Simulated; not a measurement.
# O6NiSr2Mo, a composed functional: a self-consistent calculation at fixed positions

Program: an electronic-structure code (development build), plane waves with its own PAW datasets. The cell is disordered. It was generated, and needn't be a real material.

## Input

Lengths are in Å, energies in eV and positions fractional. Keys for the starting density, mixing and convergence are left out.

```yaml
crystal:
  lattice:
    - [4.831177, 0.36635, 0.699754]
    - [0.412922, 5.564055, 0.407026]
    - [-0.603207, 0.642638, 4.820989]
  atoms:
    - { symbol: O, position: [0.489967, 0.023479, 0.212254] }
    - { symbol: O, position: [0.736003, 0.37072, 0.484062] }
    - { symbol: O, position: [0.571163, 0.490465, 0.969207] }
    - { symbol: O, position: [0.677514, 0.246655, 0.217658] }
    - { symbol: O, position: [0.746418, 0.672315, 0.405646] }
    - { symbol: O, position: [0.344103, 0.324586, 0.887697] }
    - { symbol: Ni, position: [0.039754, 0.668873, 0.830224] }
    - { symbol: Sr, position: [0.233954, 0.459801, 0.36962] }
    - { symbol: Sr, position: [0.499995, 0.923121, 0.727789] }
    - { symbol: Mo, position: [0.951435, 0.183685, 0.872297] }
kpoints:
  mp_grid: { grid: [4, 4, 4], shift: [0.0, 0.5, 0.0] }
magnetization:
  spin_polarized: false
scf:
  occupations: { method: fermi_dirac }
  lower_state_search: "off"
hamiltonian:
  pseudopotentials: { kind: paw }
  xc: { exchange: { pbe: 0.79, b88: 0.21 }, correlation: pbesol }
basis:
  ecutwfc: 420
```

## Result

- Free energy: -21319.0613 eV per cell, -2131.9061 eV per atom (its zero depends on the PAW datasets)
- Energy extrapolated to zero smearing: -21318.9438 eV per cell
- Valence electrons: 88
- k-points at the start of the run: 32
- Spin: not polarised

Electrons near each atom are the smooth valence density's integral over a sphere (radii in Å: O 0.95, Ni 1.38, Sr 1.40, Mo 1.40). The spheres may overlap, only waves up to 11 Å⁻¹ are summed, and the values aren't ionic charges.

| Atom | Electrons |
|---|---|
| O 1 | 5.49 |
| O 2 | 5.59 |
| O 3 | 5.55 |
| O 4 | 5.57 |
| O 5 | 5.47 |
| O 6 | 5.60 |
| Ni 7 | 17.44 |
| Sr 8 | 8.22 |
| Sr 9 | 8.29 |
| Mo 10 | 12.50 |

Long-wave Fourier components of the smooth valence density, as its integral over the cell times exp(-iG·r), in electrons:

| h k l | d, Å | Re | Im |
|---|---|---|---|
| 0 1 0 | 5.423 | -12.6 | -4.77 |
| 1 0 0 | 4.834 | 3.49 | 5.14 |
| 0 0 1 | 4.809 | 11.3 | 14.3 |
| 0 1 1 | 3.996 | -7.16 | -3.56 |
| 1 1 0 | 3.923 | -4.18 | 9.97 |
| 1 0 -1 | 3.412 | -0.66 | -21.8 |
| 1 0 1 | 3.407 | 12.1 | 11.5 |
| 1 -1 0 | 3.359 | -11.6 | -5.56 |
| 0 1 -1 | 3.299 | 10.7 | -2.68 |
| 1 1 1 | 3.267 | 2.75 | 5.33 |
| 1 -1 -1 | 2.922 | -0.21 | 1.40 |
| 1 1 -1 | 2.855 | 8.61 | 6.24 |
| 0 2 0 | 2.711 | -6.52 | -7.55 |
| 1 -1 1 | 2.611 | 2.18 | -3.37 |

This state isn't known to be the ground state.
